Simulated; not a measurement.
# NbCrF6BaAg5, PBE +U: a self-consistent calculation at fixed positions

Program: an electronic-structure code (development build), plane waves with its own PAW datasets. The cell is a stack of two films. It was generated, and needn't be a real material.

## Input

Lengths are in Å, energies in eV and positions fractional. Keys for the starting density, mixing and convergence are left out.

```yaml
crystal:
  lattice:
    - [5.590988, 0.004187, 0.094999]
    - [2.799214, 4.915988, 0.062606]
    - [0.16768, 0.030009, 9.853433]
  atoms:
    - { symbol: Nb, position: [0.878177, 0.571108, 0.170999] }
    - { symbol: Cr, position: [0.511281, 0.269902, 0.394822] }
    - { symbol: F, position: [0.183398, 0.438192, 0.28578] }
    - { symbol: F, position: [0.05076, 0.706639, 0.053891] }
    - { symbol: F, position: [0.545275, 0.715638, 0.053619] }
    - { symbol: F, position: [0.704733, 0.415029, 0.266495] }
    - { symbol: F, position: [0.724819, 0.864196, 0.279592] }
    - { symbol: F, position: [0.014524, 0.263659, 0.066158] }
    - { symbol: Ba, position: [0.550714, 0.574469, 0.843106] }
    - { symbol: Ag, position: [0.226565, 0.234863, 0.843164] }
    - { symbol: Ag, position: [0.91498, 0.892899, 0.839772] }
    - { symbol: Ag, position: [0.073145, 0.573981, 0.608439] }
    - { symbol: Ag, position: [0.582837, 0.054172, 0.600087] }
    - { symbol: Ag, position: [0.063175, 0.071038, 0.610916] }
kpoints:
  mp_grid: { grid: [4, 4, 2], shift: [0.0, 0.0, 0.0] }
magnetization:
  spin_polarized: false
scf:
  occupations: { method: cold, width: 0.0543 }
  lower_state_search: "off"
hamiltonian:
  pseudopotentials: { kind: paw }
  xc: pbe
  hubbard:
    projectors: all-electron-ortho-atomic
    sites:
      - { species: Cr, l: d, u: 4.66, j: 0.88 }
      - { species: Nb, l: d, u: 4.02, j: 0.55 }
basis:
  ecutwfc: 420
```

## Result

- Free energy: -56675.6902 eV per cell, -4048.2636 eV per atom (its zero depends on the PAW datasets)
- Energy extrapolated to zero smearing: -56675.6907 eV per cell
- Valence electrons: 174
- k-points at the start of the run: 20
- Spin: not polarised

Electrons near each atom are the smooth valence density's integral over a sphere (radii in Å: Nb 1.40, Cr 1.40, F 0.96, Ba 1.40, Ag 1.40). The spheres may overlap, only waves up to 11 Å⁻¹ are summed, and the values aren't ionic charges.

| Atom | Electrons |
|---|---|
| Nb 1 | 12.91 |
| Cr 2 | 13.30 |
| F 3 | 6.81 |
| F 4 | 6.79 |
| F 5 | 6.78 |
| F 6 | 6.83 |
| F 7 | 6.82 |
| F 8 | 6.79 |
| Ba 9 | 7.47 |
| Ag 10 | 18.06 |
| Ag 11 | 18.10 |
| Ag 12 | 18.07 |
| Ag 13 | 18.24 |
| Ag 14 | 18.06 |

Eigenvalues of the Hubbard occupation matrices (for one spin):

- Nb 1 4d: 0.23 0.24 0.27 0.30 0.37
- Cr 2 3d: 0.05 0.11 0.32 0.96 0.98

Long-wave Fourier components of the smooth valence density, as its integral over the cell times exp(-iG·r), in electrons:

| h k l | d, Å | Re | Im |
|---|---|---|---|
| 0 0 1 | 9.849 | -7.42 | 25.7 |
| 0 0 2 | 4.925 | -10.5 | -14.8 |
| 0 1 0 | 4.914 | 2.93 | -10.6 |
| 1 1 0 | 4.861 | -28.3 | 25.3 |
| 1 0 0 | 4.855 | 26.8 | 2.07 |
| 1 1 1 | 4.416 | -9.13 | -21.8 |
| 0 1 1 | 4.408 | -9.49 | 50.7 |
| 1 0 1 | 4.401 | 32.3 | 19.1 |
| 0 1 -1 | 4.386 | -15.1 | -13.7 |
| 1 0 -1 | 4.310 | -8.38 | -16.0 |
| 1 1 -1 | 4.304 | 7.02 | -25.4 |
| 1 1 2 | 3.517 | -6.20 | 6.51 |
| 1 0 2 | 3.504 | -2.24 | -30.4 |
| 0 1 2 | 3.489 | 21.3 | 0.64 |

This state isn't known to be the ground state.
